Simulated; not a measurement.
# V4Hf2, a composed functional: a self-consistent calculation at fixed positions

Program: an electronic-structure code (development build), plane waves with its own PAW datasets. The cell is a known structure type with other elements put in, then strained and with its atoms displaced. It was generated, and needn't be a real material.

## Input

Lengths are in Å, energies in eV and positions fractional. Keys for the starting density, mixing and convergence are left out.

```yaml
crystal:
  lattice:
    - [-0.023, 3.808681, 3.723139]
    - [3.654236, 0.005878, 3.694261]
    - [3.676581, 3.802149, -0.016467]
  atoms:
    - { symbol: V, position: [0.608892, 0.623061, 0.624976] }
    - { symbol: V, position: [0.133069, 0.646171, 0.59862] }
    - { symbol: V, position: [0.59753, 0.635015, 0.177154] }
    - { symbol: V, position: [0.669906, 0.071645, 0.63269] }
    - { symbol: Hf, position: [0.976544, 0.979181, 0.022297] }
    - { symbol: Hf, position: [0.218171, 0.257729, 0.246864] }
kpoints:
  mp_grid: { grid: [3, 3, 3], shift: [0, 0, 0] }
magnetization:
  spin_polarized: false
scf:
  occupations: { method: fermi_dirac }
hamiltonian:
  pseudopotentials: { kind: paw }
  xc:
    exchange: hjs_pbesol
    correlation: pbesol
    exx: { coeff: 0.167, omega: 0.169 }
basis:
  ecutwfc: 420
```

## Result

The hybrid ran on the mesh above. Its free energy and density were then corrected to a 4×4×4 mesh, by adding the change that a PBEsol run showed between the two meshes.

- Free energy: -42796.2305 eV per cell, -7132.7051 eV per atom (its zero depends on the PAW datasets)
- Valence electrons: 104
- k-points at the start of the run: 14
- Spin: not polarised

Electrons near each atom are the smooth valence density's integral over a sphere (radii in Å: V 1.40, Hf 1.40). The spheres may overlap, only waves up to 11 Å⁻¹ are summed, and the values aren't ionic charges.

| Atom | Electrons |
|---|---|
| V 1 | 12.38 |
| V 2 | 12.47 |
| V 3 | 12.45 |
| V 4 | 12.38 |
| Hf 5 | 23.91 |
| Hf 6 | 23.92 |

Long-wave Fourier components of the smooth valence density, as its integral over the cell times exp(-iG·r), in electrons:

| h k l | d, Å | Re | Im |
|---|---|---|---|
| 1 0 0 | 4.331 | 10.5 | -3.65 |
| 0 0 1 | 4.321 | 3.07 | -12.3 |
| 1 1 1 | 4.295 | 0.19 | 11.7 |
| 0 1 0 | 4.286 | 8.66 | 0.52 |
| 1 0 1 | 3.803 | -1.31 | -3.81 |
| 1 1 0 | 3.717 | 2.89 | 2.39 |
| 0 1 1 | 3.677 | 1.39 | -0.71 |
| 2 1 1 | 2.662 | 29.9 | 6.73 |
| 0 1 -1 | 2.654 | 31.6 | -3.82 |
| 1 -1 0 | 2.643 | 32.3 | 10.3 |
| 1 1 2 | 2.643 | 32.4 | 6.79 |
| 1 0 -1 | 2.630 | 31.4 | 4.30 |
| 1 2 1 | 2.598 | 30.7 | -0.55 |
| 2 0 1 | 2.286 | 17.9 | 21.6 |

This state isn't known to be the ground state.
